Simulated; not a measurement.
# NSiH4, HSE06: a self-consistent calculation at fixed positions

Program: an electronic-structure code (development build), plane waves with its own PAW datasets. The system is an isolated atom, molecule or cluster in a periodic box.

## Input

Lengths are in Å, energies in eV and positions fractional. Keys for the starting density, mixing and convergence are left out.

```yaml
crystal:
  lattice:
    - [9.352127, 0.0, 0.0]
    - [0.0, 11.174172, 0.0]
    - [0.0, 0.0, 10.395933]
  atoms:
    - { symbol: "N", position: [0.566385671, 0.433237881, 0.562913718] }
    - { symbol: Si, position: [0.556329667, 0.529599924, 0.429987739], spin: 1.0 }
    - { symbol: H, position: [0.550827833, 0.349108144, 0.52889106] }
    - { symbol: H, position: [0.487462651, 0.453485358, 0.624907443] }
    - { symbol: H, position: [0.583797284, 0.650891856, 0.4676316] }
    - { symbol: H, position: [0.416202716, 0.524298415, 0.375092557] }
kpoints:
  mp_grid: { grid: [1, 1, 1], shift: [0, 0, 0] }
magnetization:
  spin_polarized: true
scf:
  occupations: { method: fermi_dirac, width: 0.012 }
hamiltonian:
  pseudopotentials: { kind: paw }
  xc: hse06
basis:
  ecutwfc: 420
```

## Result

- Free energy: -1083.0480 eV per cell, -180.5080 eV per atom (its zero depends on the PAW datasets)
- Valence electrons: 13
- k-points at the start of the run: 1
- Spin: collinear
- Total spin moment of the cell: about 1.0 μB

Electrons near each atom are the smooth valence density's integral over a sphere (radii in Å: N 1.02, Si 1.40, H 0.66). The spheres may overlap, only waves up to 11 Å⁻¹ are summed, and the values aren't ionic charges. The spin moments are the program's own, from other spheres that don't overlap.

| Atom | Electrons | Spin moment, μB |
|---|---|---|
| N 1 | 5.41 | 0.01 |
| Si 2 | 4.13 | 0.05 |
| H 3 | 0.97 | 0.00 |
| H 4 | 0.98 | 0.01 |
| H 5 | 0.76 | 0.01 |
| H 6 | 0.76 | 0.02 |

Long-wave Fourier components of the smooth valence density, as its integral over the cell times exp(-iG·r), in electrons:

| h k l | d, Å | Re | Im |
|---|---|---|---|
| 0 1 0 | 11.174 | -11.1 | -1.40 |
| 0 0 1 | 10.396 | -10.9 | 0.31 |
| 1 0 0 | 9.352 | -11.1 | 3.50 |
| 0 1 1 | 7.611 | 10.8 | 1.01 |
| 0 1 -1 | 7.611 | 7.63 | 1.48 |
| 1 1 0 | 7.172 | 9.95 | -1.51 |
| 1 -1 0 | 7.172 | 8.94 | -4.15 |
| 1 0 1 | 6.953 | 8.73 | -3.56 |
| 1 0 -1 | 6.953 | 10.0 | -2.69 |
| 1 1 1 | 5.903 | -9.13 | 2.16 |
| 1 1 -1 | 5.903 | -7.55 | 0.55 |
| 1 -1 1 | 5.903 | -5.50 | 3.60 |
| 1 -1 -1 | 5.903 | -9.46 | 3.81 |
| 0 2 0 | 5.587 | 6.64 | 2.57 |

This state isn't known to be the ground state.
